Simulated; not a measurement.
# C4O4, PBE: a self-consistent calculation at fixed positions

Program: an electronic-structure code (development build), plane waves with its own PAW datasets. The cell matches entry 1010305 of the Crystallography Open Database, at 1.000 times its volume per atom.

## Input

Lengths are in Å, energies in eV and positions fractional. Keys for the starting density, mixing and convergence are left out.

```yaml
crystal:
  lattice:
    - [5.63, 0.0, 0.0]
    - [0.0, 5.63, 0.0]
    - [0.0, 0.0, 5.63]
  atoms:
    - { symbol: C, position: [0.958, 0.958, 0.958] }
    - { symbol: C, position: [0.542, 0.042, 0.458] }
    - { symbol: C, position: [0.458, 0.542, 0.042] }
    - { symbol: C, position: [0.042, 0.458, 0.542] }
    - { symbol: O, position: [0.067, 0.067, 0.067] }
    - { symbol: O, position: [0.433, 0.933, 0.567] }
    - { symbol: O, position: [0.567, 0.433, 0.933] }
    - { symbol: O, position: [0.933, 0.567, 0.433] }
kpoints:
  mp_grid: { grid: [3, 3, 3], shift: [0.0, 0.0, 0.0] }
magnetization:
  spin_polarized: false
scf:
  occupations: { method: tetrahedron }
  lower_state_search: "off"
hamiltonian:
  pseudopotentials: { kind: paw }
  xc: pbe
basis:
  ecutwfc: 420
```

## Result

- Free energy: -3265.0971 eV per cell, -408.1371 eV per atom (its zero depends on the PAW datasets)
- Valence electrons: 40
- k-points at the start of the run: 4
- Spin: not polarised

Electrons near each atom are the smooth valence density's integral over a sphere (radii in Å: C 1.06, O 0.95). The spheres may overlap, only waves up to 11 Å⁻¹ are summed, and the values aren't ionic charges.

| Atom | Electrons |
|---|---|
| C 1 | 5.15 |
| C 2 | 5.15 |
| C 3 | 5.15 |
| C 4 | 5.15 |
| O 5 | 6.13 |
| O 6 | 6.13 |
| O 7 | 6.13 |
| O 8 | 6.13 |

Long-wave Fourier components of the smooth valence density, as its integral over the cell times exp(-iG·r), in electrons:

| h k l | d, Å | Re | Im |
|---|---|---|---|
| 0 1 1 | 3.981 | 0.00 | -4.43 |
| 0 1 -1 | 3.981 | 0.00 | -4.43 |
| 1 0 1 | 3.981 | 0.00 | -4.43 |
| 1 0 -1 | 3.981 | 0.00 | 4.43 |
| 1 1 0 | 3.981 | 0.00 | -4.43 |
| 1 -1 0 | 3.981 | 0.00 | -4.43 |
| 1 1 1 | 3.251 | 22.2 | 0.93 |
| 1 1 -1 | 3.251 | 22.2 | -0.93 |
| 1 -1 1 | 3.251 | 22.2 | -0.93 |
| 1 -1 -1 | 3.251 | 22.2 | 0.93 |
| 0 0 2 | 2.815 | 17.9 | 0.00 |
| 0 2 0 | 2.815 | 17.9 | 0.00 |
| 2 0 0 | 2.815 | 17.9 | 0.00 |
| 0 1 2 | 2.518 | 0.00 | -6.76 |

This state isn't known to be the ground state.
